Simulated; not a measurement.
# Sn, r2SCAN: a self-consistent calculation at fixed positions

Program: an electronic-structure code (development build), plane waves with its own PAW datasets. The system is an isolated atom, molecule or cluster in a periodic box.

## Input

Lengths are in Å, energies in eV and positions fractional. Keys for the starting density, mixing and convergence are left out.

```yaml
crystal:
  lattice:
    - [9.480033, 0.0, 0.0]
    - [0.0, 11.656843, 0.0]
    - [0.0, 0.0, 11.939731]
  atoms:
    - { symbol: Sn, position: [0.639076, 0.254952, 0.708976] }
kpoints:
  mp_grid: { grid: [1, 1, 1], shift: [0.0, 0.0, 0.0] }
magnetization:
  spin_polarized: false
scf:
  occupations: { method: fermi_dirac }
  lower_state_search: "off"
hamiltonian:
  pseudopotentials: { kind: paw }
  xc: r2scan
basis:
  ecutwfc: 500
```

## Result

- Free energy: -6034.6838 eV per cell, -6034.6838 eV per atom (its zero depends on the PAW datasets)
- Energy extrapolated to zero smearing: -6034.4929 eV per cell
- Valence electrons: 14
- k-points at the start of the run: 1
- Spin: not polarised

Electrons near each atom are the smooth valence density's integral over a sphere (radii in Å: Sn 1.40). The spheres may overlap, only waves up to 11 Å⁻¹ are summed, and the values aren't ionic charges.

| Atom | Electrons |
|---|---|
| Sn 1 | 11.95 |

Long-wave Fourier components of the smooth valence density, as its integral over the cell times exp(-iG·r), in electrons:

| h k l | d, Å | Re | Im |
|---|---|---|---|
| 0 0 1 | 11.940 | -3.41 | 12.9 |
| 0 1 0 | 11.657 | -0.41 | -13.3 |
| 1 0 0 | 9.480 | -8.36 | 9.99 |
| 0 1 1 | 8.341 | 12.4 | 2.87 |
| 0 1 -1 | 8.341 | -12.2 | 3.64 |
| 1 0 1 | 7.424 | -7.22 | -10.2 |
| 1 0 -1 | 7.424 | 11.3 | 5.31 |
| 1 1 0 | 7.355 | 9.80 | 7.69 |
| 1 -1 0 | 7.355 | -9.30 | -8.29 |
| 1 1 1 | 6.262 | -9.54 | 7.21 |
| 1 1 -1 | 6.262 | 4.75 | -11.0 |
| 1 -1 1 | 6.262 | 9.97 | -6.60 |
| 1 -1 -1 | 6.262 | -5.42 | 10.7 |
| 0 0 2 | 5.970 | -10.3 | -5.81 |

This state isn't known to be the ground state.
